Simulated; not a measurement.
# Ca4Au4Pb2, PBE: a self-consistent calculation at fixed positions

Program: an electronic-structure code (development build), plane waves with its own PAW datasets. The cell is strained, with displaced atoms. It was generated, and needn't be a real material.

## Input

Lengths are in Å, energies in eV and positions fractional. Keys for the starting density, mixing and convergence are left out.

```yaml
crystal:
  lattice:
    - [8.113734, 0.000121, -1.9e-05]
    - [0.000121, 8.113664, -0.000411]
    - [-9.0e-06, -0.000195, 3.861265]
  atoms:
    - { symbol: Ca, position: [0.134954, 0.670787, 0.485348] }
    - { symbol: Ca, position: [0.336442, 0.172595, 0.517403] }
    - { symbol: Ca, position: [0.819629, 0.345439, 0.489555] }
    - { symbol: Ca, position: [0.699995, 0.827526, 0.450844] }
    - { symbol: Au, position: [0.615644, 0.100284, 0.930036] }
    - { symbol: Au, position: [0.879805, 0.606226, 0.023931] }
    - { symbol: Au, position: [0.39688, 0.897284, 0.004336] }
    - { symbol: Au, position: [0.147746, 0.393522, 0.054006] }
    - { symbol: Pb, position: [0.999103, 0.990112, 0.980312] }
    - { symbol: Pb, position: [0.500303, 0.506508, 0.986852] }
kpoints:
  mp_grid: { grid: [3, 3, 5], shift: [0.0, 0.0, 0.5] }
magnetization:
  spin_polarized: false
scf:
  occupations: { method: gaussian, width: 0.0455 }
  lower_state_search: "off"
hamiltonian:
  pseudopotentials: { kind: paw }
  xc: pbe
basis:
  ecutwfc: 420
```

## Result

- Free energy: -83683.4335 eV per cell, -8368.3434 eV per atom (its zero depends on the PAW datasets)
- Energy extrapolated to zero smearing: -83683.4302 eV per cell
- Valence electrons: 144
- k-points at the start of the run: 23
- Spin: not polarised

Electrons near each atom are the smooth valence density's integral over a sphere (radii in Å: Ca 1.40, Au 1.40, Pb 1.40). The spheres may overlap, only waves up to 11 Å⁻¹ are summed, and the values aren't ionic charges.

| Atom | Electrons |
|---|---|
| Ca 1 | 8.52 |
| Ca 2 | 8.49 |
| Ca 3 | 8.46 |
| Ca 4 | 8.50 |
| Au 5 | 17.99 |
| Au 6 | 17.97 |
| Au 7 | 17.95 |
| Au 8 | 17.88 |
| Pb 9 | 12.01 |
| Pb 10 | 12.00 |

Long-wave Fourier components of the smooth valence density, as its integral over the cell times exp(-iG·r), in electrons:

| h k l | d, Å | Re | Im |
|---|---|---|---|
| 1 0 0 | 8.114 | -1.52 | 1.39 |
| 0 1 0 | 8.114 | -0.30 | 1.98 |
| 1 1 0 | 5.737 | -26.7 | 5.86 |
| 1 -1 0 | 5.737 | -18.0 | -2.77 |
| 2 0 0 | 4.057 | 7.71 | 0.70 |
| 0 2 0 | 4.057 | 20.4 | 1.20 |
| 0 0 1 | 3.861 | 46.2 | -1.68 |
| 2 1 0 | 3.629 | -8.63 | 6.25 |
| 1 2 0 | 3.629 | 14.6 | -0.15 |
| 2 -1 0 | 3.628 | 19.5 | -5.41 |
| 1 -2 0 | 3.628 | -19.1 | 0.92 |
| 0 1 -1 | 3.487 | -3.49 | -7.58 |
| 1 0 -1 | 3.487 | -0.41 | 5.67 |
| 1 0 1 | 3.487 | -8.02 | -10.3 |

This state isn't known to be the ground state.
